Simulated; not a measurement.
# Cs2Tm2Hg2Ni6, PBE: a self-consistent calculation at fixed positions

Program: an electronic-structure code (development build), plane waves with its own PAW datasets. The cell is a known structure type with other elements put in, at an estimated volume. It was generated, and needn't be a real material.

## Input

Lengths are in Å, energies in eV and positions fractional. Keys for the starting density, mixing and convergence are left out.

```yaml
crystal:
  lattice:
    - [3.89046, 0.0, 0.0]
    - [1.94523, -7.478247, 0.0]
    - [0.0, 0.0, -10.306037]
  atoms:
    - { symbol: Cs, position: [0.74493, 0.51014, 0.75] }
    - { symbol: Cs, position: [0.25507, 0.48986, 0.25] }
    - { symbol: Tm, position: [0.0, 0.0, 0.0] }
    - { symbol: Tm, position: [0.0, 0.0, 0.5] }
    - { symbol: Hg, position: [0.46039, 0.07922, 0.75] }
    - { symbol: Hg, position: [0.53961, 0.92078, 0.25] }
    - { symbol: Ni, position: [0.37837, 0.24326, 0.94548] }
    - { symbol: Ni, position: [0.62163, 0.75674, 0.44548] }
    - { symbol: Ni, position: [0.62163, 0.75674, 0.05452] }
    - { symbol: Ni, position: [0.37837, 0.24326, 0.55452] }
    - { symbol: Ni, position: [0.05891, 0.88218, 0.75] }
    - { symbol: Ni, position: [0.94109, 0.11782, 0.25] }
kpoints:
  mp_grid: { grid: [5, 3, 2], shift: [0.0, 0.5, 0.0] }
magnetization:
  spin_polarized: false
scf:
  occupations: { method: cold, width: 0.2133 }
  lower_state_search: "off"
hamiltonian:
  pseudopotentials: { kind: paw }
  xc: pbe
basis:
  ecutwfc: 420
```

## Result

- Free energy: -99820.6175 eV per cell, -8318.3848 eV per atom (its zero depends on the PAW datasets)
- Energy extrapolated to zero smearing: -99820.6937 eV per cell
- Valence electrons: 212
- k-points at the start of the run: 16
- Spin: not polarised

Electrons near each atom are the smooth valence density's integral over a sphere (radii in Å: Cs 1.40, Tm 1.40, Hg 1.40, Ni 1.38). The spheres may overlap, only waves up to 11 Å⁻¹ are summed, and the values aren't ionic charges.

| Atom | Electrons |
|---|---|
| Cs 1 | 6.71 |
| Cs 2 | 6.71 |
| Tm 3 | 21.02 |
| Tm 4 | 21.02 |
| Hg 5 | 18.91 |
| Hg 6 | 18.91 |
| Ni 7 | 17.48 |
| Ni 8 | 17.48 |
| Ni 9 | 17.48 |
| Ni 10 | 17.48 |
| Ni 11 | 17.58 |
| Ni 12 | 17.58 |

Long-wave Fourier components of the smooth valence density, as its integral over the cell times exp(-iG·r), in electrons:

| h k l | d, Å | Re | Im |
|---|---|---|---|
| 0 1 0 | 7.478 | 88.6 | 0.00 |
| 0 1 1 | 6.053 | 15.9 | 0.00 |
| 0 1 -1 | 6.053 | -15.9 | 0.00 |
| 0 0 2 | 5.153 | 11.7 | 0.00 |
| 0 1 2 | 4.243 | -1.20 | 0.00 |
| 0 1 -2 | 4.243 | -1.20 | 0.00 |
| 1 0 0 | 3.765 | -8.70 | 0.00 |
| 1 1 0 | 3.765 | -8.70 | 0.00 |
| 0 2 0 | 3.739 | 2.66 | 0.00 |
| 1 0 1 | 3.537 | 23.1 | 0.00 |
| 1 0 -1 | 3.537 | -23.1 | 0.00 |
| 1 1 1 | 3.537 | -23.1 | 0.00 |
| 1 1 -1 | 3.537 | 23.1 | 0.00 |
| 0 2 1 | 3.515 | -2.83 | 0.00 |

This state isn't known to be the ground state.
